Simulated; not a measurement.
# K2NaF6W, PBEsol +U: a self-consistent calculation at fixed positions

Program: an electronic-structure code (development build), plane waves with its own PAW datasets. The cell is a known structure type with other elements put in, at an estimated volume. It was generated, and needn't be a real material.

## Input

Lengths are in Å, energies in eV and positions fractional. Keys for the starting density, mixing and convergence are left out.

```yaml
crystal:
  lattice:
    - [0.0, 4.268334, 4.268334]
    - [4.268334, 0.0, 4.268334]
    - [4.268334, 4.268334, 0.0]
  atoms:
    - { symbol: K, position: [0.25, 0.25, 0.25] }
    - { symbol: K, position: [0.75, 0.75, 0.75] }
    - { symbol: Na, position: [0.5, 0.5, 0.5] }
    - { symbol: F, position: [0.76, 0.24, 0.24] }
    - { symbol: F, position: [0.24, 0.76, 0.24] }
    - { symbol: F, position: [0.24, 0.76, 0.76] }
    - { symbol: F, position: [0.76, 0.24, 0.76] }
    - { symbol: F, position: [0.24, 0.24, 0.76] }
    - { symbol: F, position: [0.76, 0.76, 0.24] }
    - { symbol: W, position: [0.0, 0.0, 0.0] }
kpoints:
  mp_grid: { grid: [4, 4, 4], shift: [0.0, 0.0, 0.0] }
magnetization:
  spin_polarized: true
scf:
  occupations: { method: cold, width: 0.0207 }
hamiltonian:
  pseudopotentials: { kind: paw }
  xc: pbesol
  hubbard:
    projectors: all-electron-ortho-atomic
    sites: [{ species: W, l: d, u_eff: 2.5 }, { species: F, l: p, u_eff: 0.0 }]
    v: [{ species: [W, F], l: [d, p], v: 1.57, r_cut: 2.459 }]
basis:
  ecutwfc: 420
```

## Result

- Free energy: -19575.0820 eV per cell, -1957.5082 eV per atom (its zero depends on the PAW datasets)
- Energy extrapolated to zero smearing: -19575.0820 eV per cell
- Valence electrons: 83
- k-points at the start of the run: 8
- Spin: collinear
- Total spin moment of the cell: about 3.0 μB

Electrons near each atom are the smooth valence density's integral over a sphere (radii in Å: K 1.40, Na 1.40, F 0.96, W 1.40). The spheres may overlap, only waves up to 11 Å⁻¹ are summed, and the values aren't ionic charges. The spin moments are the program's own, from other spheres that don't overlap.

| Atom | Electrons | Spin moment, μB |
|---|---|---|
| K 1 | 7.79 | 0.00 |
| K 2 | 7.79 | 0.00 |
| Na 3 | 8.56 | 0.00 |
| F 4 | 6.72 | 0.05 |
| F 5 | 6.72 | 0.05 |
| F 6 | 6.72 | 0.05 |
| F 7 | 6.72 | 0.05 |
| F 8 | 6.72 | 0.05 |
| F 9 | 6.72 | 0.05 |
| W 10 | 12.73 | 1.37 |

Long-wave Fourier components of the smooth valence density, as its integral over the cell times exp(-iG·r), in electrons:

| h k l | d, Å | Re | Im |
|---|---|---|---|
| 0 0 1 | 4.929 | 5.27 | 0.00 |
| 0 1 0 | 4.929 | 5.27 | 0.00 |
| 1 0 0 | 4.929 | 5.27 | 0.00 |
| 1 1 1 | 4.929 | 5.27 | 0.00 |
| 0 1 1 | 4.268 | 17.1 | 0.00 |
| 1 0 1 | 4.268 | 17.1 | 0.00 |
| 1 1 0 | 4.268 | 17.1 | 0.00 |
| 1 2 1 | 3.018 | 13.3 | 0.00 |
| 2 1 1 | 3.018 | 13.3 | 0.00 |
| 0 1 -1 | 3.018 | 13.3 | 0.00 |
| 1 0 -1 | 3.018 | 13.3 | 0.00 |
| 1 1 2 | 3.018 | 13.3 | 0.00 |
| 1 -1 0 | 3.018 | 13.3 | 0.00 |
| 0 1 2 | 2.574 | -0.73 | 0.00 |

This state isn't known to be the ground state.
